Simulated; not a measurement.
# DyRu3B2, PBE: a self-consistent calculation at fixed positions

Program: an electronic-structure code (development build), plane waves with its own PAW datasets. The cell matches entry 1510662 of the Crystallography Open Database, at 1.002 times its volume per atom.

## Input

Lengths are in Å, energies in eV and positions fractional. Keys for the starting density, mixing and convergence are left out.

```yaml
crystal:
  lattice:
    - [5.489132, 0.0, 0.0]
    - [-2.744566, 4.753728, 0.0]
    - [0.0, 0.0, 3.013268]
  atoms:
    - { symbol: Dy, position: [0.0, 0.0, 0.0] }
    - { symbol: Ru, position: [0.5, 0.0, 0.5] }
    - { symbol: Ru, position: [0.5, 0.5, 0.5] }
    - { symbol: Ru, position: [0.0, 0.5, 0.5] }
    - { symbol: B, position: [0.3333, 0.6667, 0.0] }
    - { symbol: B, position: [0.6666, 0.3333, 0.0] }
kpoints:
  mp_grid: { grid: [4, 4, 6], shift: [0.0, 0.0, 0.0] }
magnetization:
  spin_polarized: false
scf:
  occupations: { method: fermi_dirac }
  lower_state_search: "off"
hamiltonian:
  pseudopotentials: { kind: paw }
  xc: pbe
basis:
  ecutwfc: 420
```

## Result

- Free energy: -28552.3085 eV per cell, -4758.7181 eV per atom (its zero depends on the PAW datasets)
- Energy extrapolated to zero smearing: -28551.9258 eV per cell
- Valence electrons: 74
- k-points at the start of the run: 28
- Spin: not polarised

Electrons near each atom are the smooth valence density's integral over a sphere (radii in Å: Dy 1.40, Ru 1.40, B 1.15). The spheres may overlap, only waves up to 11 Å⁻¹ are summed, and the values aren't ionic charges.

| Atom | Electrons |
|---|---|
| Dy 1 | 18.00 |
| Ru 2 | 15.52 |
| Ru 3 | 15.52 |
| Ru 4 | 15.52 |
| B 5 | 3.18 |
| B 6 | 3.18 |

Long-wave Fourier components of the smooth valence density, as its integral over the cell times exp(-iG·r), in electrons:

| h k l | d, Å | Re | Im |
|---|---|---|---|
| 0 1 0 | 4.754 | 1.09 | 0.00 |
| 1 0 0 | 4.754 | 1.08 | 0.00 |
| 1 -1 0 | 4.754 | 1.08 | 0.00 |
| 0 0 1 | 3.013 | -13.5 | 0.00 |
| 1 1 0 | 2.745 | 5.18 | 0.00 |
| 1 -2 0 | 2.745 | 5.18 | 0.00 |
| 2 -1 0 | 2.745 | 5.18 | 0.00 |
| 0 1 1 | 2.545 | 18.2 | 0.00 |
| 0 1 -1 | 2.545 | 18.2 | 0.00 |
| 1 0 1 | 2.545 | 18.2 | 0.00 |
| 1 0 -1 | 2.545 | 18.2 | 0.00 |
| 1 -1 1 | 2.545 | 18.2 | 0.00 |
| 1 -1 -1 | 2.545 | 18.2 | 0.00 |
| 0 2 0 | 2.377 | 31.8 | 0.00 |

This state isn't known to be the ground state.
